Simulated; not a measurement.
# As2Rh2La2, PBE: a self-consistent calculation at fixed positions

Program: an electronic-structure code (development build), plane waves with its own PAW datasets. The cell is strained, with displaced atoms. It was generated, and needn't be a real material.

## Input

Lengths are in Å, energies in eV and positions fractional. Keys for the starting density, mixing and convergence are left out.

```yaml
crystal:
  lattice:
    - [-0.070053, 4.142797, 0.060343]
    - [4.083299, -0.070053, 0.127255]
    - [1.779436, 1.928643, -7.219462]
  atoms:
    - { symbol: As, position: [0.023802, 0.996233, 0.000546] }
    - { symbol: As, position: [0.745567, 0.254506, 0.50087] }
    - { symbol: Rh, position: [0.159783, 0.178502, 0.674838] }
    - { symbol: Rh, position: [0.924067, 0.434102, 0.173811] }
    - { symbol: La, position: [0.574139, 0.612516, 0.828511] }
    - { symbol: La, position: [0.349548, 0.853229, 0.343165] }
kpoints:
  mp_grid: { grid: [5, 5, 3], shift: [0.0, 0.5, 0.0] }
magnetization:
  spin_polarized: false
scf:
  occupations: { method: fermi_dirac }
  lower_state_search: "off"
hamiltonian:
  pseudopotentials: { kind: paw }
  xc: pbe
basis:
  ecutwfc: 420
```

## Result

- Free energy: -35024.6181 eV per cell, -5837.4364 eV per atom (its zero depends on the PAW datasets)
- Energy extrapolated to zero smearing: -35024.5622 eV per cell
- Valence electrons: 86
- k-points at the start of the run: 38
- Spin: not polarised

Electrons near each atom are the smooth valence density's integral over a sphere (radii in Å: As 1.40, Rh 1.40, La 1.40). The spheres may overlap, only waves up to 11 Å⁻¹ are summed, and the values aren't ionic charges.

| Atom | Electrons |
|---|---|
| As 1 | 14.53 |
| As 2 | 14.55 |
| Rh 3 | 16.57 |
| Rh 4 | 16.54 |
| La 5 | 8.30 |
| La 6 | 8.29 |

Long-wave Fourier components of the smooth valence density, as its integral over the cell times exp(-iG·r), in electrons:

| h k l | d, Å | Re | Im |
|---|---|---|---|
| 0 0 1 | 7.300 | -0.63 | 0.50 |
| 1 0 0 | 4.015 | 21.0 | 2.88 |
| 0 1 0 | 3.991 | 4.28 | -19.8 |
| 1 0 1 | 3.951 | 22.1 | -7.72 |
| 0 1 1 | 3.863 | 6.31 | 22.5 |
| 0 0 2 | 3.650 | 3.16 | -10.9 |
| 0 1 -1 | 3.226 | -4.91 | 4.41 |
| 1 0 -1 | 3.202 | 3.79 | 2.49 |
| 1 0 2 | 3.106 | 2.08 | -6.78 |
| 0 1 2 | 3.032 | -3.25 | -0.42 |
| 1 -1 0 | 2.957 | -0.30 | -0.89 |
| 1 1 1 | 2.854 | 0.24 | 0.70 |
| 1 -1 1 | 2.764 | 10.9 | 21.9 |
| 1 1 0 | 2.719 | 9.61 | -23.4 |

This state isn't known to be the ground state.
